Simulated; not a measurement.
# Se2NdCs, PBE: a self-consistent calculation at fixed positions

Program: an electronic-structure code (development build), plane waves with its own PAW datasets. The cell is a known structure type with other elements put in, then strained and with its atoms displaced. It was generated, and needn't be a real material.

## Input

Lengths are in Å, energies in eV and positions fractional. Keys for the starting density, mixing and convergence are left out.

```yaml
crystal:
  lattice:
    - [2.13071, 3.693749, -0.006982]
    - [-2.12407, 3.689915, -0.006674]
    - [-0.002775, -2.475611, 7.785262]
  atoms:
    - { symbol: Se, position: [0.221823, 0.242112, 0.710395] }
    - { symbol: Se, position: [0.765881, 0.761816, 0.293468] }
    - { symbol: Nd, position: [0.552016, 0.47951, 0.493724] }
    - { symbol: Cs, position: [0.006543, 0.007477, 0.010326] }
kpoints:
  mp_grid: { grid: [5, 5, 3], shift: [0.5, 0.0, 0.0] }
magnetization:
  spin_polarized: false
scf:
  occupations: { method: fermi_dirac, width: 0.0139 }
  lower_state_search: "off"
hamiltonian:
  pseudopotentials: { kind: paw }
  xc: pbe
basis:
  ecutwfc: 420
```

## Result

- Free energy: -23944.1676 eV per cell, -5986.0419 eV per atom (its zero depends on the PAW datasets)
- Energy extrapolated to zero smearing: -23944.1588 eV per cell
- Valence electrons: 55
- k-points at the start of the run: 38
- Spin: not polarised

Electrons near each atom are the smooth valence density's integral over a sphere (radii in Å: Se 1.40, Nd 1.40, Cs 1.40). The spheres may overlap, only waves up to 11 Å⁻¹ are summed, and the values aren't ionic charges.

| Atom | Electrons |
|---|---|
| Se 1 | 15.11 |
| Se 2 | 15.18 |
| Nd 3 | 11.50 |
| Cs 4 | 6.73 |

Long-wave Fourier components of the smooth valence density, as its integral over the cell times exp(-iG·r), in electrons:

| h k l | d, Å | Re | Im |
|---|---|---|---|
| 0 0 1 | 7.781 | -12.5 | -0.84 |
| 0 0 2 | 3.890 | -8.93 | 0.63 |
| 1 1 -1 | 3.649 | -2.11 | 1.86 |
| 1 0 0 | 3.643 | -0.01 | 2.57 |
| 0 1 0 | 3.638 | -2.25 | -1.24 |
| 1 0 -1 | 3.520 | -12.6 | -3.94 |
| 1 1 0 | 3.516 | -12.0 | -2.53 |
| 0 1 -1 | 3.515 | -11.9 | 0.78 |
| 1 1 -2 | 3.125 | 31.2 | -0.65 |
| 1 0 1 | 3.116 | 30.5 | -1.71 |
| 0 1 1 | 3.112 | 31.2 | 0.26 |
| 1 0 -2 | 2.897 | 4.99 | 3.26 |
| 0 1 -2 | 2.894 | 5.99 | 0.01 |
| 1 1 1 | 2.891 | 6.06 | 0.74 |

This state isn't known to be the ground state.
